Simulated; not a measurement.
# Ca4Ga4Pt4, PBE: a self-consistent calculation at fixed positions

Program: an electronic-structure code (development build), plane waves with its own PAW datasets. The cell is strained, with displaced atoms. It was generated, and needn't be a real material.

## Input

Lengths are in Å, energies in eV and positions fractional. Keys for the starting density, mixing and convergence are left out.

```yaml
crystal:
  lattice:
    - [7.288326, 0.023065, -0.030761]
    - [0.01422, 4.5244, -0.007309]
    - [-0.032521, -0.012534, 7.72457]
  atoms:
    - { symbol: Ca, position: [0.00751, 0.228588, 0.682701] }
    - { symbol: Ca, position: [0.505827, 0.741435, 0.203387] }
    - { symbol: Ca, position: [0.508183, 0.248341, 0.798968] }
    - { symbol: Ca, position: [0.978717, 0.750173, 0.328493] }
    - { symbol: Ga, position: [0.16903, 0.303801, 0.078262] }
    - { symbol: Ga, position: [0.338038, 0.723423, 0.571244] }
    - { symbol: Ga, position: [0.703404, 0.238131, 0.456736] }
    - { symbol: Ga, position: [0.840536, 0.780734, 0.932097] }
    - { symbol: Pt, position: [0.310327, 0.251444, 0.423987] }
    - { symbol: Pt, position: [0.177015, 0.765211, 0.918003] }
    - { symbol: Pt, position: [0.802444, 0.229981, 0.097556] }
    - { symbol: Pt, position: [0.723407, 0.765025, 0.618552] }
kpoints:
  mp_grid: { grid: [3, 4, 3], shift: [0.0, 0.5, 0.0] }
magnetization:
  spin_polarized: false
scf:
  occupations: { method: fermi_dirac }
  lower_state_search: "off"
hamiltonian:
  pseudopotentials: { kind: paw }
  xc: pbe
basis:
  ecutwfc: 420
```

## Result

- Free energy: -72501.4406 eV per cell, -6041.7867 eV per atom (its zero depends on the PAW datasets)
- Energy extrapolated to zero smearing: -72501.3305 eV per cell
- Valence electrons: 164
- k-points at the start of the run: 18
- Spin: not polarised

Electrons near each atom are the smooth valence density's integral over a sphere (radii in Å: Ca 1.40, Ga 1.40, Pt 1.40). The spheres may overlap, only waves up to 11 Å⁻¹ are summed, and the values aren't ionic charges.

| Atom | Electrons |
|---|---|
| Ca 1 | 8.53 |
| Ca 2 | 8.42 |
| Ca 3 | 8.47 |
| Ca 4 | 8.50 |
| Ga 5 | 12.05 |
| Ga 6 | 12.09 |
| Ga 7 | 12.11 |
| Ga 8 | 12.27 |
| Pt 9 | 16.96 |
| Pt 10 | 17.00 |
| Pt 11 | 16.95 |
| Pt 12 | 17.05 |

Long-wave Fourier components of the smooth valence density, as the integral over the cell of the density times exp(-iG·r), in electrons:

| h k l | d, Å | Re | Im |
|---|---|---|---|
| 0 0 1 | 7.724 | -2.43 | 3.80 |
| 1 0 0 | 7.288 | 6.30 | 4.22 |
| 1 0 -1 | 5.323 | 26.1 | -0.42 |
| 1 0 1 | 5.279 | 22.0 | -0.57 |
| 0 1 0 | 4.524 | 2.59 | 0.28 |
| 0 1 -1 | 3.909 | 20.8 | 0.37 |
| 0 1 1 | 3.898 | -19.2 | 6.95 |
| 0 0 2 | 3.862 | 28.1 | -6.28 |
| 1 1 0 | 3.855 | 1.54 | 11.2 |
| 1 -1 0 | 3.833 | 2.87 | 5.90 |
| 2 0 0 | 3.644 | -35.8 | 6.23 |
| 1 1 -1 | 3.459 | 10.0 | 2.53 |
| 1 1 1 | 3.439 | 4.61 | 2.74 |
| 1 -1 -1 | 3.436 | -12.4 | -3.30 |

This state isn't known to be the ground state.
